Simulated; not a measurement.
# O6Ti2Ir2, PBE: a self-consistent calculation at fixed positions

Program: an electronic-structure code (development build), plane waves with its own PAW datasets. The cell is a known structure type with other elements put in, at an estimated volume. It was generated, and needn't be a real material.

## Input

Lengths are in Å, energies in eV and positions fractional. Keys for the starting density, mixing and convergence are left out.

```yaml
crystal:
  lattice:
    - [2.350722, -4.532097, 0.0]
    - [0.0, 2.875684, -4.218554]
    - [3.193491, 4.532097, 0.0]
  atoms:
    - { symbol: O, position: [0.49, 0.72, 0.64] }
    - { symbol: O, position: [0.28, 0.13, 0.64] }
    - { symbol: O, position: [0.87, 0.51, 0.64] }
    - { symbol: O, position: [0.51, 0.28, 0.36] }
    - { symbol: O, position: [0.72, 0.87, 0.36] }
    - { symbol: O, position: [0.13, 0.49, 0.36] }
    - { symbol: Ti, position: [0.151, 0.849, 0.453] }
    - { symbol: Ti, position: [0.849, 0.151, 0.547] }
    - { symbol: Ir, position: [0.35, 0.65, 0.05] }
    - { symbol: Ir, position: [0.65, 0.35, 0.95] }
kpoints:
  mp_grid: { grid: [4, 4, 4], shift: [0.0, 0.0, 0.5] }
magnetization:
  spin_polarized: false
scf:
  occupations: { method: fermi_dirac }
  lower_state_search: "off"
hamiltonian:
  pseudopotentials: { kind: paw }
  xc: pbe
basis:
  ecutwfc: 420
```

## Result

- Free energy: -32265.6542 eV per cell, -3226.5654 eV per atom (its zero depends on the PAW datasets)
- Energy extrapolated to zero smearing: -32265.5238 eV per cell
- Valence electrons: 94
- k-points at the start of the run: 12
- Spin: not polarised

Electrons near each atom are the smooth valence density's integral over a sphere (radii in Å: O 0.95, Ti 1.40, Ir 1.40). The spheres may overlap, only waves up to 11 Å⁻¹ are summed, and the values aren't ionic charges.

| Atom | Electrons |
|---|---|
| O 1 | 5.74 |
| O 2 | 5.74 |
| O 3 | 5.74 |
| O 4 | 5.74 |
| O 5 | 5.74 |
| O 6 | 5.74 |
| Ti 7 | 12.45 |
| Ti 8 | 12.45 |
| Ir 9 | 15.80 |
| Ir 10 | 15.80 |

Long-wave Fourier components of the smooth valence density, as its integral over the cell times exp(-iG·r), in electrons:

| h k l | d, Å | Re | Im |
|---|---|---|---|
| 0 0 1 | 4.696 | -12.8 | 0.00 |
| 0 1 0 | 4.219 | -9.68 | 0.00 |
| 1 -1 -1 | 4.219 | -9.68 | 0.00 |
| 1 0 0 | 4.219 | -9.68 | 0.00 |
| 0 1 1 | 3.745 | -12.1 | 0.00 |
| 1 0 -1 | 3.745 | -12.1 | 0.00 |
| 1 -1 0 | 3.745 | -12.1 | 0.00 |
| 0 1 -1 | 2.755 | -20.7 | 0.00 |
| 1 -1 -2 | 2.755 | -20.7 | 0.00 |
| 1 0 1 | 2.755 | -20.7 | 0.00 |
| 1 -2 -1 | 2.553 | 18.6 | 0.00 |
| 1 1 0 | 2.553 | 18.6 | 0.00 |
| 2 -1 -1 | 2.553 | 18.6 | 0.00 |
| 0 1 2 | 2.376 | 3.46 | 0.00 |

This state isn't known to be the ground state.
